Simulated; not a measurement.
# Ca3NAs, a composed functional: a self-consistent calculation at fixed positions

Program: an electronic-structure code (development build), plane waves with its own PAW datasets. The cell is a known structure type with other elements put in, then strained and with its atoms displaced. It was generated, and needn't be a real material.

## Input

Lengths are in Å, energies in eV and positions fractional. Keys for the starting density, mixing and convergence are left out.

```yaml
crystal:
  lattice:
    - [4.638964, -0.125381, 0.171003]
    - [-0.125381, 5.052703, -0.070522]
    - [0.171003, -0.070522, 4.68725]
  atoms:
    - { symbol: Ca, position: [0.005963, 0.493858, 0.470506] }
    - { symbol: Ca, position: [0.515974, 0.0227, 0.470599] }
    - { symbol: Ca, position: [0.482874, 0.498312, 0.982416] }
    - { symbol: "N", position: [0.506838, 0.492522, 0.480201] }
    - { symbol: As, position: [0.024485, 0.997438, 0.987328] }
kpoints:
  mp_grid: { grid: [3, 2, 2], shift: [0, 0, 0] }
magnetization:
  spin_polarized: false
scf:
  occupations: { method: fermi_dirac }
hamiltonian:
  pseudopotentials: { kind: paw }
  xc:
    exchange: pbe
    correlation: pbe
    exx: { coeff: 0.153, omega: 0.319 }
basis:
  ecutwfc: 420
```

## Result

The hybrid ran on the mesh above. Its free energy and density were then corrected to a 4×4×4 mesh, by adding the change that a PBE run showed between the two meshes.

- Free energy: -10697.8065 eV per cell, -2139.5613 eV per atom (its zero depends on the PAW datasets)
- Valence electrons: 50
- k-points at the start of the run: 8
- Spin: not polarised

Electrons near each atom are the smooth valence density's integral over a sphere (radii in Å: Ca 1.40, N 1.02, As 1.40). The spheres may overlap, only waves up to 11 Å⁻¹ are summed, and the values aren't ionic charges.

| Atom | Electrons |
|---|---|
| Ca 1 | 8.60 |
| Ca 2 | 8.49 |
| Ca 3 | 8.58 |
| N 4 | 4.83 |
| As 5 | 13.99 |

Long-wave Fourier components of the smooth valence density, as the integral over the cell of the density times exp(-iG·r), in electrons:

| h k l | d, Å | Re | Im |
|---|---|---|---|
| 0 1 0 | 5.046 | 0.50 | -1.50 |
| 0 0 1 | 4.677 | 0.76 | -1.51 |
| 1 0 0 | 4.625 | 0.48 | -2.08 |
| 1 -1 0 | 3.498 | 8.80 | -1.43 |
| 0 1 -1 | 3.476 | 9.22 | 0.70 |
| 1 0 1 | 3.414 | 8.96 | -2.23 |
| 0 1 1 | 3.386 | 8.57 | 2.09 |
| 1 1 0 | 3.327 | 8.70 | 0.71 |
| 1 0 -1 | 3.176 | 7.89 | -3.38 |
| 1 -1 1 | 2.904 | 22.4 | 1.96 |
| 1 1 1 | 2.757 | 21.6 | 0.87 |
| 1 -1 -1 | 2.708 | 21.1 | -3.73 |
| 1 1 -1 | 2.668 | 20.5 | -4.59 |
| 0 2 0 | 2.523 | 26.0 | -0.27 |

This state isn't known to be the ground state.
